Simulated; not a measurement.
# Sr2Nb2As2Ag2Ga2Se4, a composed functional: a self-consistent calculation at fixed positions

Program: an electronic-structure code (development build), plane waves with its own PAW datasets. The cell is a stack of two films. It was generated, and needn't be a real material.

## Input

Lengths are in Å, energies in eV and positions fractional. Keys for the starting density, mixing and convergence are left out.

```yaml
crystal:
  lattice:
    - [5.422833, 0.07762, 0.172974]
    - [2.261844, -4.416941, 0.045801]
    - [0.448582, 0.089945, 14.437863]
  atoms:
    - { symbol: Sr, position: [0.702843, 0.528081, 0.159439] }
    - { symbol: Sr, position: [0.728554, 0.511833, 0.372386] }
    - { symbol: Nb, position: [0.080132, 0.74931, 0.060138] }
    - { symbol: Nb, position: [0.357108, 0.158152, 0.279239] }
    - { symbol: As, position: [0.059041, 0.818948, 0.271698] }
    - { symbol: As, position: [0.378076, 0.190745, 0.05306] }
    - { symbol: Ag, position: [0.157966, 0.040589, 0.878649] }
    - { symbol: Ag, position: [0.593714, 0.277977, 0.738827] }
    - { symbol: Ga, position: [0.972793, 0.581588, 0.609081] }
    - { symbol: Ga, position: [0.302921, 0.952673, 0.487742] }
    - { symbol: Se, position: [0.644258, 0.555315, 0.539707] }
    - { symbol: Se, position: [0.24237, 0.210439, 0.651721] }
    - { symbol: Se, position: [0.899076, 0.843931, 0.806451] }
    - { symbol: Se, position: [0.545594, 0.588592, 0.975] }
kpoints:
  mp_grid: { grid: [4, 4, 2], shift: [0.0, 0.0, 0.5] }
magnetization:
  spin_polarized: false
scf:
  occupations: { method: gaussian, width: 0.0179 }
  lower_state_search: "off"
hamiltonian:
  pseudopotentials: { kind: paw }
  xc: { exchange: { rpw86: 0.38, rpbe: 0.62 }, correlation: vwn5 }
basis:
  ecutwfc: 420
```

## Result

- Free energy: -71355.8285 eV per cell, -5096.8449 eV per atom (its zero depends on the PAW datasets)
- Energy extrapolated to zero smearing: -71355.8276 eV per cell
- Valence electrons: 204
- k-points at the start of the run: 16
- Spin: not polarised

Electrons near each atom are the smooth valence density's integral over a sphere (radii in Å: Sr 1.40, Nb 1.40, As 1.40, Ag 1.40, Ga 1.40, Se 1.40). The spheres may overlap, only waves up to 11 Å⁻¹ are summed, and the values aren't ionic charges.

| Atom | Electrons |
|---|---|
| Sr 1 | 8.23 |
| Sr 2 | 8.35 |
| Nb 3 | 11.29 |
| Nb 4 | 11.14 |
| As 5 | 14.03 |
| As 6 | 14.06 |
| Ag 7 | 18.07 |
| Ag 8 | 18.16 |
| Ga 9 | 12.95 |
| Ga 10 | 12.19 |
| Se 11 | 15.62 |
| Se 12 | 15.67 |
| Se 13 | 15.23 |
| Se 14 | 15.11 |

Long-wave Fourier components of the smooth valence density, as its integral over the cell times exp(-iG·r), in electrons:

| h k l | d, Å | Re | Im |
|---|---|---|---|
| 0 0 1 | 14.415 | 6.04 | 21.1 |
| 0 0 2 | 7.208 | -0.05 | -9.41 |
| 1 0 0 | 4.855 | -4.93 | -16.2 |
| 0 0 3 | 4.805 | 9.85 | 11.0 |
| 1 0 1 | 4.689 | -7.98 | -5.86 |
| 1 0 -1 | 4.518 | 6.81 | -11.9 |
| 0 1 0 | 4.449 | 1.80 | 1.79 |
| 1 1 0 | 4.388 | -1.05 | -14.1 |
| 0 1 -1 | 4.264 | -4.05 | -1.48 |
| 1 1 1 | 4.251 | 11.9 | 18.4 |
| 0 1 1 | 4.237 | 30.0 | 7.03 |
| 1 0 2 | 4.147 | -22.9 | -1.84 |
| 1 1 -1 | 4.147 | 21.4 | 16.7 |
| 1 0 -2 | 3.917 | -19.4 | -16.2 |

This state isn't known to be the ground state.
